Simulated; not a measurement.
# Dy2Cl4, LDA +U: a self-consistent calculation at fixed positions

Program: an electronic-structure code (development build), plane waves with its own PAW datasets. The cell is a known structure type with other elements put in, at an estimated volume. It was generated, and needn't be a real material.

## Input

Lengths are in Å, energies in eV and positions fractional. Keys for the starting density, mixing and convergence are left out.

```yaml
crystal:
  lattice:
    - [3.3964963, 3.3964963, 0.0]
    - [-3.3964963, 3.3964963, 0.0]
    - [0.0, 0.0, 6.79299261]
  atoms:
    - { symbol: Dy, position: [0.0, 0.0, 0.0], spin: 4.0 }
    - { symbol: Dy, position: [0.5, 0.5, 0.5], spin: -4.0 }
    - { symbol: Cl, position: [0.5, 0.0, 0.25] }
    - { symbol: Cl, position: [0.0, 0.5, 0.75] }
    - { symbol: Cl, position: [0.5, 0.0, 0.75] }
    - { symbol: Cl, position: [0.0, 0.5, 0.25] }
kpoints:
  mp_grid: { grid: [4, 4, 3], shift: [0.5, 0.5, 0.0] }
magnetization:
  spin_polarized: true
scf:
  occupations: { method: fermi_dirac, width: 0.0866 }
hamiltonian:
  pseudopotentials: { kind: paw }
  xc: lda
  hubbard:
    projectors: all-electron-ortho-atomic
    sites: [{ species: Dy, l: f, u_eff: 3.43 }]
basis:
  ecutwfc: 420
```

## Result

- Free energy: -24969.1734 eV per cell, -4161.5289 eV per atom (its zero depends on the PAW datasets)
- Energy extrapolated to zero smearing: -24969.1684 eV per cell
- Valence electrons: 68
- k-points at the start of the run: 24 (the crystal's symmetry wasn't imposed)
- Spin: collinear
- Total spin moment of the cell: about 0.0 μB

Electrons near each atom are the smooth valence density's integral over a sphere (radii in Å: Dy 1.40, Cl 1.28). The spheres may overlap, only waves up to 11 Å⁻¹ are summed, and the values aren't ionic charges. The spin moments are the program's own, from other spheres that don't overlap.

| Atom | Electrons | Spin moment, μB |
|---|---|---|
| Dy 1 | 17.89 | 4.01 |
| Dy 2 | 17.89 | -4.01 |
| Cl 3 | 6.23 | 0.00 |
| Cl 4 | 6.23 | 0.00 |
| Cl 5 | 6.23 | 0.00 |
| Cl 6 | 6.23 | 0.00 |

Long-wave Fourier components of the smooth valence density, as the integral over the cell of the density times exp(-iG·r), in electrons:

| h k l | d, Å | Re | Im |
|---|---|---|---|
| 0 1 1 | 3.922 | 29.8 | 0.00 |
| 0 1 -1 | 3.922 | 29.8 | 0.00 |
| 1 0 1 | 3.922 | 29.8 | 0.00 |
| 1 0 -1 | 3.922 | 29.8 | 0.00 |
| 0 0 2 | 3.397 | 11.1 | 0.00 |
| 1 1 0 | 3.397 | 11.1 | 0.00 |
| 1 -1 0 | 3.397 | 11.1 | 0.00 |
| 1 1 2 | 2.402 | 30.9 | 0.00 |
| 1 1 -2 | 2.402 | 30.9 | 0.00 |
| 1 -1 2 | 2.402 | 30.9 | 0.00 |
| 1 -1 -2 | 2.402 | 30.9 | 0.00 |
| 0 2 0 | 2.402 | 30.9 | 0.00 |
| 2 0 0 | 2.402 | 30.9 | 0.00 |
| 0 1 3 | 2.048 | 18.1 | 0.00 |

This state isn't known to be the ground state. An open f shell has many self-consistent states, and a run often ends in a higher one.
